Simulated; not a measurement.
# Cs2Y2Cd2Se6, PBE: a self-consistent calculation at fixed positions

Program: an electronic-structure code (development build), plane waves with its own PAW datasets. The cell matches entry 4313788 of the Crystallography Open Database, at 1.022 times its volume per atom.

## Input

Lengths are in Å, energies in eV and positions fractional. Keys for the starting density, mixing and convergence are left out.

```yaml
crystal:
  lattice:
    - [4.268955, 0.0, 0.0]
    - [2.134477, -7.966144, 0.0]
    - [0.0, 0.0, -11.143135]
  atoms:
    - { symbol: Cs, position: [0.74239, 0.51522, 0.75] }
    - { symbol: Cs, position: [0.25761, 0.48478, 0.25] }
    - { symbol: "Y", position: [0.0, 0.0, 0.0] }
    - { symbol: "Y", position: [0.0, 0.0, 0.5] }
    - { symbol: Cd, position: [0.45766, 0.08468, 0.75] }
    - { symbol: Cd, position: [0.54234, 0.91532, 0.25] }
    - { symbol: Se, position: [0.37962, 0.24076, 0.95493] }
    - { symbol: Se, position: [0.62038, 0.75924, 0.45493] }
    - { symbol: Se, position: [0.62038, 0.75924, 0.04507] }
    - { symbol: Se, position: [0.37962, 0.24076, 0.54507] }
    - { symbol: Se, position: [0.05921, 0.88158, 0.75] }
    - { symbol: Se, position: [0.94079, 0.11842, 0.25] }
kpoints:
  mp_grid: { grid: [5, 3, 2], shift: [0.5, 0.5, 0.5] }
magnetization:
  spin_polarized: false
scf:
  occupations: { method: fermi_dirac }
  lower_state_search: "off"
hamiltonian:
  pseudopotentials: { kind: paw }
  xc: pbe
basis:
  ecutwfc: 420
```

## Result

- Free energy: -68378.8324 eV per cell, -5698.2360 eV per atom (its zero depends on the PAW datasets)
- Energy extrapolated to zero smearing: -68378.8324 eV per cell
- Valence electrons: 176
- k-points at the start of the run: 8
- Spin: not polarised

Electrons near each atom are the smooth valence density's integral over a sphere (radii in Å: Cs 1.40, Y 1.40, Cd 1.40, Se 1.40). The spheres may overlap, only waves up to 11 Å⁻¹ are summed, and the values aren't ionic charges.

| Atom | Electrons |
|---|---|
| Cs 1 | 6.70 |
| Cs 2 | 6.70 |
| Y 3 | 8.73 |
| Y 4 | 8.73 |
| Cd 5 | 18.83 |
| Cd 6 | 18.83 |
| Se 7 | 15.06 |
| Se 8 | 15.06 |
| Se 9 | 15.06 |
| Se 10 | 15.06 |
| Se 11 | 15.10 |
| Se 12 | 15.10 |

Long-wave Fourier components of the smooth valence density, as its integral over the cell times exp(-iG·r), in electrons:

| h k l | d, Å | Re | Im |
|---|---|---|---|
| 0 1 0 | 7.966 | 62.1 | 0.00 |
| 0 1 1 | 6.481 | 13.6 | 0.00 |
| 0 1 -1 | 6.481 | -13.6 | 0.00 |
| 0 0 2 | 5.572 | -11.0 | 0.00 |
| 0 1 2 | 4.566 | -19.9 | 0.00 |
| 0 1 -2 | 4.566 | -19.9 | 0.00 |
| 1 0 0 | 4.123 | -30.8 | 0.00 |
| 1 1 0 | 4.123 | -30.8 | 0.00 |
| 0 2 0 | 3.983 | -10.7 | 0.00 |
| 1 0 1 | 3.867 | 18.0 | 0.00 |
| 1 0 -1 | 3.867 | -18.0 | 0.00 |
| 1 1 1 | 3.867 | -18.0 | 0.00 |
| 1 1 -1 | 3.867 | 18.0 | 0.00 |
| 0 2 1 | 3.751 | 5.13 | 0.00 |

This state isn't known to be the ground state.
